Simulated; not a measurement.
# O6Sr2ReEu, r2SCAN: a self-consistent calculation at fixed positions

Program: an electronic-structure code (development build), plane waves with its own PAW datasets. The cell is a known structure type with other elements put in, at an estimated volume. It was generated, and needn't be a real material.

## Input

Lengths are in Å, energies in eV and positions fractional. Keys for the starting density, mixing and convergence are left out.

```yaml
crystal:
  lattice:
    - [0.0, 4.1290676, 4.1290676]
    - [4.1290676, 0.0, 4.1290676]
    - [4.1290676, 4.1290676, 0.0]
  atoms:
    - { symbol: O, position: [0.75, 0.25, 0.25] }
    - { symbol: O, position: [0.25, 0.75, 0.25] }
    - { symbol: O, position: [0.25, 0.75, 0.75] }
    - { symbol: O, position: [0.75, 0.25, 0.75] }
    - { symbol: O, position: [0.25, 0.25, 0.75] }
    - { symbol: O, position: [0.75, 0.75, 0.25] }
    - { symbol: Sr, position: [0.25, 0.25, 0.25] }
    - { symbol: Sr, position: [0.75, 0.75, 0.75] }
    - { symbol: Re, position: [0.0, 0.0, 0.0] }
    - { symbol: Eu, position: [0.5, 0.5, 0.5] }
kpoints:
  mp_grid: { grid: [4, 4, 4], shift: [0.0, 0.0, 0.0] }
magnetization:
  spin_polarized: false
scf:
  occupations: { method: fermi_dirac, width: 0.0426 }
  lower_state_search: standard
hamiltonian:
  pseudopotentials: { kind: paw }
  xc: r2scan
basis:
  ecutwfc: 500
```

## Result

- Free energy: -30185.4623 eV per cell, -3018.5462 eV per atom (its zero depends on the PAW datasets)
- Energy extrapolated to zero smearing: -30185.4453 eV per cell
- Valence electrons: 88
- k-points at the start of the run: 8
- Spin: not polarised

Electrons near each atom are the smooth valence density's integral over a sphere (radii in Å: O 0.95, Sr 1.40, Re 1.40, Eu 1.40). The spheres may overlap, only waves up to 11 Å⁻¹ are summed, and the values aren't ionic charges.

| Atom | Electrons |
|---|---|
| O 1 | 5.74 |
| O 2 | 5.74 |
| O 3 | 5.74 |
| O 4 | 5.74 |
| O 5 | 5.74 |
| O 6 | 5.74 |
| Sr 7 | 7.94 |
| Sr 8 | 7.94 |
| Re 9 | 13.76 |
| Eu 10 | 15.68 |

Long-wave Fourier components of the smooth valence density, as its integral over the cell times exp(-iG·r), in electrons:

| h k l | d, Å | Re | Im |
|---|---|---|---|
| 0 0 1 | 4.768 | -1.75 | 0.00 |
| 0 1 0 | 4.768 | -1.75 | 0.00 |
| 1 0 0 | 4.768 | -1.75 | 0.00 |
| 1 1 1 | 4.768 | -1.75 | 0.00 |
| 0 1 1 | 4.129 | 20.6 | 0.00 |
| 1 0 1 | 4.129 | 20.6 | 0.00 |
| 1 1 0 | 4.129 | 20.6 | 0.00 |
| 0 1 -1 | 2.920 | 17.2 | 0.00 |
| 1 0 -1 | 2.920 | 17.2 | 0.00 |
| 1 1 2 | 2.920 | 17.2 | 0.00 |
| 1 2 1 | 2.920 | 17.2 | 0.00 |
| 1 -1 0 | 2.920 | 17.2 | 0.00 |
| 2 1 1 | 2.920 | 17.2 | 0.00 |
| 1 1 -1 | 2.490 | -1.42 | 0.00 |

This state isn't known to be the ground state.
